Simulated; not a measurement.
# Mn2Br6Cs2Be, r2SCAN: a self-consistent calculation at fixed positions

Program: an electronic-structure code (development build), plane waves with its own PAW datasets. The cell is a crystal's, with a point defect. It was generated, and needn't be a real material.

## Input

Lengths are in Å, energies in eV and positions fractional. Keys for the starting density, mixing and convergence are left out.

```yaml
crystal:
  lattice:
    - [3.953018, 6.821489, -0.015285]
    - [-3.932819, 6.809827, -0.005988]
    - [-0.007956, -0.01051, 6.725495]
  atoms:
    - { symbol: Mn, position: [0.005872, 0.00236, 0.979902] }
    - { symbol: Mn, position: [0.974022, 0.014649, 0.4874] }
    - { symbol: Br, position: [0.1598, 0.123508, 0.245241] }
    - { symbol: Br, position: [0.861601, 0.277258, 0.740924] }
    - { symbol: Br, position: [0.693047, 0.168712, 0.23874] }
    - { symbol: Br, position: [0.877935, 0.837951, 0.767711] }
    - { symbol: Br, position: [0.131325, 0.709702, 0.250741] }
    - { symbol: Br, position: [0.299075, 0.853699, 0.738105] }
    - { symbol: Cs, position: [0.315125, 0.332025, 0.73909] }
    - { symbol: Cs, position: [0.679163, 0.660744, 0.232518] }
    - { symbol: Be, position: [0.862086, 0.55763, 0.783673] }
kpoints:
  mp_grid: { grid: [3, 3, 3], shift: [0.5, 0.5, 0.5] }
magnetization:
  spin_polarized: false
scf:
  occupations: { method: fermi_dirac, width: 0.1322 }
  lower_state_search: "off"
hamiltonian:
  pseudopotentials: { kind: paw }
  xc: r2scan
basis:
  ecutwfc: 500
```

## Result

- Free energy: -36035.0450 eV per cell, -3275.9132 eV per atom (its zero depends on the PAW datasets)
- Energy extrapolated to zero smearing: -36034.8118 eV per cell
- Valence electrons: 92
- k-points at the start of the run: 14
- Spin: not polarised

Electrons near each atom are the smooth valence density's integral over a sphere (radii in Å: Mn 1.40, Br 1.40, Cs 1.40, Be 1.31). The spheres may overlap, only waves up to 11 Å⁻¹ are summed, and the values aren't ionic charges.

| Atom | Electrons |
|---|---|
| Mn 1 | 14.28 |
| Mn 2 | 14.22 |
| Br 3 | 6.13 |
| Br 4 | 6.22 |
| Br 5 | 6.12 |
| Br 6 | 6.19 |
| Br 7 | 6.11 |
| Br 8 | 6.11 |
| Cs 9 | 6.67 |
| Cs 10 | 6.67 |
| Be 11 | 1.56 |

Long-wave Fourier components of the smooth valence density, as its integral over the cell times exp(-iG·r), in electrons:

| h k l | d, Å | Re | Im |
|---|---|---|---|
| 1 0 0 | 6.835 | 33.9 | 1.75 |
| 0 1 0 | 6.817 | 30.4 | -0.73 |
| 1 1 0 | 6.816 | 30.2 | -0.67 |
| 0 0 1 | 6.726 | 1.03 | 1.74 |
| 1 0 -1 | 4.802 | -3.42 | -2.95 |
| 1 1 -1 | 4.795 | 1.37 | -0.78 |
| 0 1 1 | 4.789 | 2.61 | 1.83 |
| 0 1 -1 | 4.787 | -2.65 | 2.06 |
| 1 0 1 | 4.785 | 4.31 | 1.64 |
| 1 1 1 | 4.780 | -2.85 | -1.95 |
| 1 -1 0 | 3.943 | 24.7 | -0.69 |
| 2 1 0 | 3.942 | 24.9 | 3.18 |
| 1 2 0 | 3.932 | 26.7 | -3.08 |
| 2 0 0 | 3.417 | 8.79 | 3.14 |

This state isn't known to be the ground state.
